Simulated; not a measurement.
# TbNi, a composed functional: a self-consistent calculation at fixed positions

Program: an electronic-structure code (development build), plane waves with its own PAW datasets. The cell is a known structure type with other elements put in, at an estimated volume. It was generated, and needn't be a real material.

## Input

Lengths are in Å, energies in eV and positions fractional. Keys for the starting density, mixing and convergence are left out.

```yaml
crystal:
  lattice:
    - [0.0, 2.496762, 2.496762]
    - [2.496762, 0.0, 2.496762]
    - [2.496762, 2.496762, 0.0]
  atoms:
    - { symbol: Tb, position: [0.0, 0.0, 0.0] }
    - { symbol: Ni, position: [0.5, 0.5, 0.5] }
kpoints:
  mp_grid: { grid: [6, 6, 6], shift: [0.0, 0.0, 0.0] }
magnetization:
  spin_polarized: false
scf:
  occupations: { method: cold, width: 0.1151 }
  lower_state_search: "off"
hamiltonian:
  pseudopotentials: { kind: paw }
  xc: { exchange: { pbe: 0.85, rpbe: 0.15 }, correlation: lyp }
basis:
  ecutwfc: 420
```

## Result

- Free energy: -15771.5579 eV per cell, -7885.7790 eV per atom (its zero depends on the PAW datasets)
- Energy extrapolated to zero smearing: -15771.5419 eV per cell
- Valence electrons: 37
- k-points at the start of the run: 16
- Spin: not polarised

Electrons near each atom are the smooth valence density's integral over a sphere (radii in Å: Tb 1.40, Ni 1.38). The spheres may overlap, only waves up to 11 Å⁻¹ are summed, and the values aren't ionic charges.

| Atom | Electrons |
|---|---|
| Tb 1 | 17.51 |
| Ni 2 | 18.24 |

Long-wave Fourier components of the smooth valence density, as its integral over the cell times exp(-iG·r), in electrons:

| h k l | d, Å | Re | Im |
|---|---|---|---|
| 0 0 1 | 2.883 | -2.09 | 0.00 |
| 0 1 0 | 2.883 | -2.09 | 0.00 |
| 1 0 0 | 2.883 | -2.09 | 0.00 |
| 1 1 1 | 2.883 | -2.09 | 0.00 |
| 0 1 1 | 2.497 | 22.3 | 0.00 |
| 1 0 1 | 2.497 | 22.3 | 0.00 |
| 1 1 0 | 2.497 | 22.3 | 0.00 |
| 0 1 -1 | 1.766 | 15.7 | 0.00 |
| 1 0 -1 | 1.766 | 15.7 | 0.00 |
| 1 1 2 | 1.766 | 15.7 | 0.00 |
| 1 2 1 | 1.766 | 15.7 | 0.00 |
| 1 -1 0 | 1.766 | 15.7 | 0.00 |
| 2 1 1 | 1.766 | 15.7 | 0.00 |
| 0 1 2 | 1.506 | -3.15 | 0.00 |

A later search on this cell and these settings reached a state 107 meV per atom lower, so the state above isn't the ground state.
